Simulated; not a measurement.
# As2S8Cu6, PBE: a self-consistent calculation at fixed positions

Program: an electronic-structure code (development build), plane waves with its own PAW datasets. The cell is a known structure type with other elements put in, then strained and with its atoms displaced. It was generated, and needn't be a real material.

## Input

Lengths are in Å, energies in eV and positions fractional. Keys for the starting density, mixing and convergence are left out.

```yaml
crystal:
  lattice:
    - [7.34481, 0.004898, 0.067865]
    - [0.004378, 6.568677, -0.011757]
    - [0.057129, -0.011073, 6.227743]
  atoms:
    - { symbol: As, position: [0.002736, 0.80921, 0.994189] }
    - { symbol: As, position: [0.503652, 0.186909, 0.501406] }
    - { symbol: S, position: [0.279165, 0.344347, 0.604224] }
    - { symbol: S, position: [0.225616, 0.658618, 0.100983] }
    - { symbol: S, position: [0.730068, 0.342736, 0.604089] }
    - { symbol: S, position: [0.772259, 0.659931, 0.096683] }
    - { symbol: S, position: [0.998608, 0.095458, 0.136393] }
    - { symbol: S, position: [0.505601, 0.905811, 0.636935] }
    - { symbol: Cu, position: [0.232181, 0.30663, 0.981911] }
    - { symbol: Cu, position: [0.272618, 0.706008, 0.480218] }
    - { symbol: Cu, position: [0.771032, 0.30167, 0.980332] }
    - { symbol: Cu, position: [0.729545, 0.700667, 0.478315] }
    - { symbol: S, position: [0.002002, 0.810938, 0.678563] }
    - { symbol: S, position: [0.49726, 0.193325, 0.1728] }
    - { symbol: Cu, position: [0.994737, 0.142323, 0.527775] }
    - { symbol: Cu, position: [0.498371, 0.858612, 0.029561] }
kpoints:
  mp_grid: { grid: [3, 3, 3], shift: [0.5, 0.5, 0.0] }
magnetization:
  spin_polarized: false
scf:
  occupations: { method: cold, width: 0.0242 }
  lower_state_search: "off"
hamiltonian:
  pseudopotentials: { kind: paw }
  xc: pbe
basis:
  ecutwfc: 420
```

## Result

- Free energy: -56679.0891 eV per cell, -3542.4431 eV per atom (its zero depends on the PAW datasets)
- Energy extrapolated to zero smearing: -56679.0891 eV per cell
- Valence electrons: 192
- k-points at the start of the run: 14
- Spin: not polarised

Electrons near each atom are the smooth valence density's integral over a sphere (radii in Å: As 1.40, S 1.32, Cu 1.40). The spheres may overlap, only waves up to 11 Å⁻¹ are summed, and the values aren't ionic charges.

| Atom | Electrons |
|---|---|
| As 1 | 15.45 |
| As 2 | 15.34 |
| S 3 | 5.59 |
| S 4 | 5.62 |
| S 5 | 5.58 |
| S 6 | 5.59 |
| S 7 | 5.57 |
| S 8 | 5.63 |
| Cu 9 | 18.44 |
| Cu 10 | 18.40 |
| Cu 11 | 18.44 |
| Cu 12 | 18.41 |
| S 13 | 5.73 |
| S 14 | 5.62 |
| Cu 15 | 18.38 |
| Cu 16 | 18.40 |

Long-wave Fourier components of the smooth valence density, as its integral over the cell times exp(-iG·r), in electrons:

| h k l | d, Å | Re | Im |
|---|---|---|---|
| 1 0 0 | 7.344 | -0.55 | 0.61 |
| 0 1 0 | 6.569 | 11.3 | 0.57 |
| 0 0 1 | 6.227 | 0.39 | 0.35 |
| 1 1 0 | 4.899 | 0.98 | -5.73 |
| 1 -1 0 | 4.893 | -1.50 | 6.51 |
| 1 0 1 | 4.793 | 3.67 | 5.78 |
| 1 0 -1 | 4.707 | 4.15 | -8.39 |
| 0 1 -1 | 4.527 | -11.7 | -10.2 |
| 0 1 1 | 4.511 | 8.28 | -10.3 |
| 1 -1 1 | 3.875 | -10.9 | 1.19 |
| 1 1 1 | 3.869 | -13.5 | 3.41 |
| 1 1 -1 | 3.833 | -11.4 | -1.35 |
| 1 -1 -1 | 3.820 | -12.1 | -2.03 |
| 2 0 0 | 3.672 | -6.83 | 1.65 |

This state isn't known to be the ground state.
